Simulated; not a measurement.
# As4Pa2, PBE: a self-consistent calculation at fixed positions

Program: an electronic-structure code (development build), plane waves with its own PAW datasets. The cell is strained, with displaced atoms. It was generated, and needn't be a real material.

## Input

Lengths are in Å, energies in eV and positions fractional. Keys for the starting density, mixing and convergence are left out.

```yaml
crystal:
  lattice:
    - [3.959894, 0.016736, 0.040132]
    - [0.016736, 3.970877, -0.016817]
    - [0.082195, -0.034444, 7.917102]
  atoms:
    - { symbol: As, position: [0.027805, 0.526749, 0.335073] }
    - { symbol: As, position: [0.487747, 0.038827, 0.705065] }
    - { symbol: As, position: [0.030113, 0.029145, 0.01586] }
    - { symbol: As, position: [0.51183, 0.532426, 0.0011] }
    - { symbol: Pa, position: [0.975436, 0.51061, 0.749905] }
    - { symbol: Pa, position: [0.528346, 0.977729, 0.253226] }
kpoints:
  mp_grid: { grid: [5, 5, 3], shift: [0.0, 0.5, 0.5] }
magnetization:
  spin_polarized: false
scf:
  occupations: { method: fermi_dirac }
  lower_state_search: "off"
hamiltonian:
  pseudopotentials: { kind: paw }
  xc: pbe
basis:
  ecutwfc: 420
```

## Result

- Free energy: -46723.7207 eV per cell, -7787.2868 eV per atom (its zero depends on the PAW datasets)
- Energy extrapolated to zero smearing: -46723.6532 eV per cell
- Valence electrons: 86
- k-points at the start of the run: 38
- Spin: not polarised

Electrons near each atom are the smooth valence density's integral over a sphere (radii in Å: As 1.40, Pa 1.40). The spheres may overlap, only waves up to 11 Å⁻¹ are summed, and the values aren't ionic charges.

| Atom | Electrons |
|---|---|
| As 1 | 14.28 |
| As 2 | 14.34 |
| As 3 | 14.40 |
| As 4 | 14.44 |
| Pa 5 | 9.87 |
| Pa 6 | 9.92 |

Long-wave Fourier components of the smooth valence density, as its integral over the cell times exp(-iG·r), in electrons:

| h k l | d, Å | Re | Im |
|---|---|---|---|
| 0 0 1 | 7.916 | 16.7 | -0.09 |
| 0 1 0 | 3.971 | -0.19 | 0.84 |
| 1 0 0 | 3.959 | -0.29 | -1.91 |
| 0 0 2 | 3.958 | -6.51 | 1.78 |
| 1 0 1 | 3.570 | -3.55 | -9.08 |
| 0 1 -1 | 3.562 | -2.08 | -6.65 |
| 0 1 1 | 3.537 | 6.99 | 6.77 |
| 1 0 -1 | 3.512 | -1.66 | 9.16 |
| 1 0 2 | 2.828 | 3.90 | 10.8 |
| 1 1 0 | 2.816 | -8.48 | -1.57 |
| 0 1 -2 | 2.815 | -0.45 | 15.7 |
| 1 -1 0 | 2.792 | -7.28 | -1.39 |
| 0 1 2 | 2.791 | -6.41 | -14.5 |
| 1 0 -2 | 2.771 | 2.51 | -12.6 |

This state isn't known to be the ground state.
